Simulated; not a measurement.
# TaSe8V4Sb, r2SCAN: a self-consistent calculation at fixed positions

Program: an electronic-structure code (development build), plane waves with its own PAW datasets. The cell is a crystal's, with a point defect. It was generated, and needn't be a real material.

## Input

Lengths are in Å, energies in eV and positions fractional. Keys for the starting density, mixing and convergence are left out.

```yaml
crystal:
  lattice:
    - [-0.001258, 3.402475, 0.004351]
    - [8.99628, -1.704568, -0.00366]
    - [2.117242, -0.011628, -8.454911]
  atoms:
    - { symbol: Ta, position: [0.512794, 0.995924, 0.509214] }
    - { symbol: Se, position: [0.224622, 0.511942, 0.658284] }
    - { symbol: Se, position: [0.79016, 0.489167, 0.339354] }
    - { symbol: Se, position: [0.643786, 0.192347, 0.691956] }
    - { symbol: Se, position: [0.356747, 0.824593, 0.303928] }
    - { symbol: V, position: [0.144664, 0.280218, 0.501727] }
    - { symbol: V, position: [0.903511, 0.684822, 0.492284] }
    - { symbol: Sb, position: [0.906638, 0.970928, 0.0162] }
    - { symbol: Se, position: [0.689244, 0.303072, 0.033485] }
    - { symbol: Se, position: [0.385656, 0.687684, 0.02186] }
    - { symbol: V, position: [0.85308, 0.598427, 0.862772] }
    - { symbol: V, position: [0.239852, 0.423447, 0.15683] }
    - { symbol: Se, position: [0.918527, 0.862814, 0.686034] }
    - { symbol: Se, position: [0.054393, 0.140046, 0.302685] }
kpoints:
  mp_grid: { grid: [5, 2, 2], shift: [0.0, 0.5, 0.0] }
magnetization:
  spin_polarized: false
scf:
  occupations: { method: fermi_dirac }
  lower_state_search: "off"
hamiltonian:
  pseudopotentials: { kind: paw }
  xc: r2scan
basis:
  ecutwfc: 500
```

## Result

- Free energy: -71943.5848 eV per cell, -5138.8275 eV per atom (its zero depends on the PAW datasets)
- Energy extrapolated to zero smearing: -71943.3904 eV per cell
- Valence electrons: 208
- k-points at the start of the run: 10
- Spin: not polarised

Electrons near each atom are the smooth valence density's integral over a sphere (radii in Å: Ta 1.40, Se 1.40, V 1.40, Sb 1.40). The spheres may overlap, only waves up to 11 Å⁻¹ are summed, and the values aren't ionic charges.

| Atom | Electrons |
|---|---|
| Ta 1 | 11.49 |
| Se 2 | 15.25 |
| Se 3 | 15.31 |
| Se 4 | 15.26 |
| Se 5 | 15.29 |
| V 6 | 12.45 |
| V 7 | 12.49 |
| Sb 8 | 12.87 |
| Se 9 | 15.18 |
| Se 10 | 15.30 |
| V 11 | 12.19 |
| V 12 | 12.52 |
| Se 13 | 15.49 |
| Se 14 | 15.38 |

Long-wave Fourier components of the smooth valence density, as its integral over the cell times exp(-iG·r), in electrons:

| h k l | d, Å | Re | Im |
|---|---|---|---|
| 0 1 0 | 8.726 | -11.7 | 2.40 |
| 0 0 1 | 8.454 | -15.4 | -7.92 |
| 0 1 1 | 6.979 | -16.1 | 5.38 |
| 0 1 -1 | 5.446 | -1.17 | 2.39 |
| 0 2 0 | 4.363 | -3.35 | 0.12 |
| 0 2 1 | 4.330 | 9.68 | 2.48 |
| 0 1 2 | 4.229 | -12.8 | 3.21 |
| 0 0 2 | 4.227 | 8.96 | -12.7 |
| 0 2 -1 | 3.542 | -12.7 | 3.54 |
| 0 2 2 | 3.489 | 6.97 | -0.64 |
| 0 1 -2 | 3.486 | 11.2 | 3.86 |
| 1 -1 0 | 3.340 | -8.14 | 6.22 |
| 1 0 0 | 3.340 | 17.8 | 6.79 |
| 1 -1 -1 | 3.159 | -7.57 | 7.08 |

This state isn't known to be the ground state.
